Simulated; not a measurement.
# YCu2, a composed functional: a self-consistent calculation at fixed positions

Program: an electronic-structure code (development build), plane waves with its own PAW datasets. The cell is a known structure type with other elements put in, at an estimated volume. It was generated, and needn't be a real material.

## Input

Lengths are in Å, energies in eV and positions fractional. Keys for the starting density, mixing and convergence are left out.

```yaml
crystal:
  lattice:
    - [2.08511642, 3.61152615, 0.0]
    - [-2.08511642, 3.61152615, 0.0]
    - [0.0, 0.0, 3.66538919]
  atoms:
    - { symbol: "Y", position: [0.0, 0.0, 0.0] }
    - { symbol: Cu, position: [0.3333, 0.3334, 0.5] }
    - { symbol: Cu, position: [0.6666, 0.6667, 0.5] }
kpoints:
  mp_grid: { grid: [5, 5, 5], shift: [0.0, 0.0, 0.0] }
magnetization:
  spin_polarized: false
scf:
  occupations: { method: gaussian, width: 0.119 }
  lower_state_search: "off"
hamiltonian:
  pseudopotentials: { kind: paw }
  xc:
    exchange: { pbe: { weight: 1.0, kappa: 0.798, mu: 0.2273 } }
    correlation: { pbe: { weight: 1.0, beta: 0.0418 } }
basis:
  ecutwfc: 420
```

## Result

- Free energy: -17133.1417 eV per cell, -5711.0472 eV per atom (its zero depends on the PAW datasets)
- Energy extrapolated to zero smearing: -17133.1287 eV per cell
- Valence electrons: 49
- k-points at the start of the run: 27
- Spin: not polarised

Electrons near each atom are the smooth valence density's integral over a sphere (radii in Å: Y 1.40, Cu 1.40). The spheres may overlap, only waves up to 11 Å⁻¹ are summed, and the values aren't ionic charges.

| Atom | Electrons |
|---|---|
| Y 1 | 8.87 |
| Cu 2 | 18.75 |
| Cu 3 | 18.75 |

Long-wave Fourier components of the smooth valence density, as the integral over the cell of the density times exp(-iG·r), in electrons:

| h k l | d, Å | Re | Im |
|---|---|---|---|
| 0 0 1 | 3.665 | -25.2 | 0.00 |
| 0 1 0 | 3.611 | -9.38 | 0.00 |
| 1 0 0 | 3.611 | -9.38 | 0.00 |
| 1 1 0 | 3.611 | -9.37 | 0.00 |
| 0 1 1 | 2.573 | 17.8 | 0.00 |
| 0 1 -1 | 2.573 | 17.8 | 0.00 |
| 1 0 1 | 2.573 | 17.8 | 0.00 |
| 1 0 -1 | 2.573 | 17.8 | 0.00 |
| 1 1 1 | 2.573 | 17.8 | 0.00 |
| 1 1 -1 | 2.573 | 17.8 | 0.00 |
| 1 -1 0 | 2.085 | 26.5 | 0.01 |
| 1 2 0 | 2.085 | 26.5 | -0.01 |
| 2 1 0 | 2.085 | 26.5 | 0.01 |
| 0 0 2 | 1.833 | 23.4 | 0.00 |

This state isn't known to be the ground state.
